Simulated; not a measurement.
# Cs4, HSE06: a self-consistent calculation at fixed positions

Program: an electronic-structure code (development build), plane waves with its own PAW datasets. The cell is strained, with displaced atoms. It was generated, and needn't be a real material.

## Input

Lengths are in Å, energies in eV and positions fractional. Keys for the starting density, mixing and convergence are left out.

```yaml
crystal:
  lattice:
    - [-3.279074, 3.179, 6.382543]
    - [3.425028, -3.232495, 6.482267]
    - [3.317412, 3.171109, 0.023115]
  atoms:
    - { symbol: Cs, position: [0.003251, 0.975617, 0.006976] }
    - { symbol: Cs, position: [0.003797, 0.471524, 0.484364] }
    - { symbol: Cs, position: [0.471617, 0.007818, 0.478642] }
    - { symbol: Cs, position: [0.497822, 0.493652, 0.029651] }
kpoints:
  mp_grid: { grid: [2, 2, 3], shift: [0, 0, 0] }
magnetization:
  spin_polarized: false
scf:
  occupations: { method: fermi_dirac, width: 0.023 }
hamiltonian:
  pseudopotentials: { kind: paw }
  xc: hse06
basis:
  ecutwfc: 420
```

## Result

The hybrid ran on the mesh above. Its free energy and density were then corrected to a 3×3×4 mesh, by adding the change that a PBE run showed between the two meshes.

- Free energy: -22701.5418 eV per cell, -5675.3855 eV per atom (its zero depends on the PAW datasets)
- Valence electrons: 36
- k-points at the start of the run: 8
- Spin: not polarised

Electrons near each atom are the smooth valence density's integral over a sphere (radii in Å: Cs 1.40). The spheres may overlap, only waves up to 11 Å⁻¹ are summed, and the values aren't ionic charges.

| Atom | Electrons |
|---|---|
| Cs 1 | 6.68 |
| Cs 2 | 6.68 |
| Cs 3 | 6.68 |
| Cs 4 | 6.68 |

Long-wave Fourier components of the smooth valence density, as its integral over the cell times exp(-iG·r), in electrons:

| h k l | d, Å | Re | Im |
|---|---|---|---|
| 0 1 0 | 7.595 | 0.03 | -0.82 |
| 1 0 0 | 7.443 | 0.11 | -1.68 |
| 1 1 0 | 6.431 | 0.07 | -0.64 |
| 1 -1 0 | 4.633 | 0.16 | -1.18 |
| 0 0 1 | 4.585 | -0.02 | -2.41 |
| 0 1 1 | 4.000 | -0.14 | 2.03 |
| 1 0 -1 | 3.958 | 0.12 | -0.05 |
| 1 2 0 | 3.923 | -0.40 | 1.97 |
| 2 1 0 | 3.860 | -0.19 | 0.96 |
| 0 1 -1 | 3.854 | 0.08 | 1.03 |
| 1 0 1 | 3.851 | -0.14 | 1.50 |
| 0 2 0 | 3.798 | 16.7 | 2.72 |
| 1 1 1 | 3.750 | 16.6 | 1.98 |
| 2 0 0 | 3.721 | 16.5 | 1.21 |

This state isn't known to be the ground state.
